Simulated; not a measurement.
# W2O4, PBE: a self-consistent calculation at fixed positions

Program: an electronic-structure code (development build), plane waves with its own PAW datasets. The cell is a known structure type with other elements put in, then strained and with its atoms displaced. It was generated, and needn't be a real material.

## Input

Lengths are in Å, energies in eV and positions fractional. Keys for the starting density, mixing and convergence are left out.

```yaml
crystal:
  lattice:
    - [1.285065, 2.215492, 0.003929]
    - [-1.292307, 2.219673, -0.000322]
    - [0.016616, 0.008139, 10.066491]
  atoms:
    - { symbol: W, position: [0.28137, 0.369829, 0.252835] }
    - { symbol: W, position: [0.580699, 0.679023, 0.749426] }
    - { symbol: O, position: [0.511104, 0.261426, 0.620879] }
    - { symbol: O, position: [0.691612, 0.663101, 0.110138] }
    - { symbol: O, position: [0.338727, 0.409546, 0.886148] }
    - { symbol: O, position: [0.637706, 0.688194, 0.385911] }
kpoints:
  mp_grid: { grid: [8, 8, 2], shift: [0.5, 0.0, 0.0] }
magnetization:
  spin_polarized: false
scf:
  occupations: { method: fermi_dirac }
  lower_state_search: "off"
hamiltonian:
  pseudopotentials: { kind: paw }
  xc: pbe
basis:
  ecutwfc: 420
```

## Result

- Free energy: -23034.3303 eV per cell, -3839.0550 eV per atom (its zero depends on the PAW datasets)
- Energy extrapolated to zero smearing: -23034.3174 eV per cell
- Valence electrons: 52
- k-points at the start of the run: 64
- Spin: not polarised

Electrons near each atom are the smooth valence density's integral over a sphere (radii in Å: W 1.40, O 0.95). The spheres may overlap, only waves up to 11 Å⁻¹ are summed, and the values aren't ionic charges.

| Atom | Electrons |
|---|---|
| W 1 | 13.88 |
| W 2 | 14.58 |
| O 3 | 5.96 |
| O 4 | 5.70 |
| O 5 | 5.82 |
| O 6 | 5.80 |

Long-wave Fourier components of the smooth valence density, as its integral over the cell times exp(-iG·r), in electrons:

| h k l | d, Å | Re | Im |
|---|---|---|---|
| 0 0 1 | 10.066 | 0.00 | 0.29 |
| 0 0 2 | 5.033 | -18.7 | 0.31 |
| 0 0 3 | 3.356 | 1.31 | -0.54 |
| 0 0 4 | 2.517 | -2.77 | -0.05 |
| 0 1 0 | 2.232 | -11.5 | 1.60 |
| 1 0 0 | 2.225 | -13.7 | 0.81 |
| 1 1 0 | 2.218 | -6.11 | 0.25 |
| 0 1 -1 | 2.180 | -2.09 | -0.08 |
| 0 1 1 | 2.178 | -2.43 | 2.02 |
| 1 0 1 | 2.175 | 0.51 | -6.20 |
| 1 0 -1 | 2.171 | 3.23 | 2.66 |
| 1 1 1 | 2.166 | -0.55 | 5.28 |
| 1 1 -1 | 2.165 | -0.87 | -4.73 |
| 0 1 -2 | 2.042 | 5.25 | 1.83 |

This state isn't known to be the ground state.
